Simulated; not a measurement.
# Zn4Fe8O16, r2SCAN: a self-consistent calculation at fixed positions

Program: an electronic-structure code (development build), plane waves with its own PAW datasets. The cell is strained, with displaced atoms. It was generated, and needn't be a real material.

## Input

Lengths are in Å, energies in eV and positions fractional. Keys for the starting density, mixing and convergence are left out.

```yaml
crystal:
  lattice:
    - [-4.203748, 0.005121, 4.191099]
    - [4.149404, 0.007964, 4.136755]
    - [0.002843, 8.376149, 0.013085]
  atoms:
    - { symbol: Zn, position: [0.049339, 0.029375, 0.02102] }
    - { symbol: Zn, position: [0.502514, 0.49126, 0.486575] }
    - { symbol: Zn, position: [0.022086, 0.491626, 0.235839] }
    - { symbol: Zn, position: [0.522566, 0.019165, 0.763844] }
    - { symbol: Fe, position: [0.005461, 0.278055, 0.63513] }
    - { symbol: Fe, position: [0.509535, 0.723862, 0.111009] }
    - { symbol: Fe, position: [0.263811, 0.507383, 0.889753] }
    - { symbol: Fe, position: [0.782924, 0.987297, 0.37205] }
    - { symbol: Fe, position: [0.26423, 0.005423, 0.372228] }
    - { symbol: Fe, position: [0.754395, 0.473547, 0.871358] }
    - { symbol: Fe, position: [0.004184, 0.748538, 0.605884] }
    - { symbol: Fe, position: [0.512381, 0.235835, 0.157699] }
    - { symbol: O, position: [0.01135, 0.753256, 0.365155] }
    - { symbol: O, position: [0.485019, 0.251555, 0.866768] }
    - { symbol: O, position: [0.281595, 0.946007, 0.099286] }
    - { symbol: O, position: [0.744069, 0.511741, 0.631664] }
    - { symbol: O, position: [0.277173, 0.453683, 0.134828] }
    - { symbol: O, position: [0.765798, 0.003573, 0.602293] }
    - { symbol: O, position: [0.96728, 0.309354, 0.879322] }
    - { symbol: O, position: [0.482957, 0.772753, 0.379952] }
    - { symbol: O, position: [0.206021, 0.984481, 0.591693] }
    - { symbol: O, position: [0.721726, 0.550928, 0.107386] }
    - { symbol: O, position: [0.006005, 0.740762, 0.862579] }
    - { symbol: O, position: [0.528617, 0.227194, 0.384098] }
    - { symbol: O, position: [0.005661, 0.194088, 0.369072] }
    - { symbol: O, position: [0.488927, 0.699205, 0.886263] }
    - { symbol: O, position: [0.230711, 0.516803, 0.652922] }
    - { symbol: O, position: [0.736075, 0.995884, 0.147778] }
kpoints:
  mp_grid: { grid: [3, 3, 2], shift: [0.5, 0.0, 0.0] }
magnetization:
  spin_polarized: false
scf:
  occupations: { method: fermi_dirac, width: 0.0839 }
  lower_state_search: "off"
hamiltonian:
  pseudopotentials: { kind: paw }
  xc: r2scan
basis:
  ecutwfc: 500
```

## Result

- Free energy: -58273.3175 eV per cell, -2081.1899 eV per atom (its zero depends on the PAW datasets)
- Energy extrapolated to zero smearing: -58272.9332 eV per cell
- Valence electrons: 272
- k-points at the start of the run: 10
- Spin: not polarised

Electrons near each atom are the smooth valence density's integral over a sphere (radii in Å: Zn 1.40, Fe 1.40, O 0.95). The spheres may overlap, only waves up to 11 Å⁻¹ are summed, and the values aren't ionic charges.

| Atom | Electrons |
|---|---|
| Zn 1 | 12.31 |
| Zn 2 | 12.25 |
| Zn 3 | 12.10 |
| Zn 4 | 12.18 |
| Fe 5 | 15.75 |
| Fe 6 | 17.15 |
| Fe 7 | 16.50 |
| Fe 8 | 16.71 |
| Fe 9 | 16.43 |
| Fe 10 | 16.99 |
| Fe 11 | 16.27 |
| Fe 12 | 16.09 |
| O 13 | 5.72 |
| O 14 | 5.82 |
| O 15 | 5.87 |
| O 16 | 5.68 |
| O 17 | 5.79 |
| O 18 | 5.67 |
| O 19 | 5.88 |
| O 20 | 5.70 |
| O 21 | 5.70 |
| O 22 | 5.82 |
| O 23 | 5.59 |
| O 24 | 5.77 |
| O 25 | 5.75 |
| O 26 | 5.79 |
| O 27 | 5.70 |
| O 28 | 5.70 |

Long-wave Fourier components of the smooth valence density, as the integral over the cell of the density times exp(-iG·r), in electrons:

| h k l | d, Å | Re | Im |
|---|---|---|---|
| 0 0 1 | 8.376 | 0.63 | -5.52 |
| 1 0 0 | 5.936 | -0.65 | -2.07 |
| 0 1 0 | 5.859 | -4.04 | -1.20 |
| 1 0 1 | 4.847 | -26.1 | 17.0 |
| 1 0 -1 | 4.839 | -21.7 | -23.3 |
| 0 1 1 | 4.807 | -24.2 | -28.6 |
| 0 1 -1 | 4.795 | -27.3 | 26.7 |
| 0 0 2 | 4.188 | 0.79 | 1.99 |
| 1 -1 0 | 4.176 | -0.73 | -0.94 |
| 1 1 0 | 4.164 | 5.21 | 0.69 |
| 1 -1 -1 | 3.739 | -2.77 | 14.2 |
| 1 -1 1 | 3.736 | -1.62 | -3.48 |
| 1 1 1 | 3.733 | 1.46 | -10.4 |
| 1 1 -1 | 3.724 | -4.01 | -8.60 |

This state isn't known to be the ground state. Spin polarisation was switched off, and a magnetic state may lie much lower.
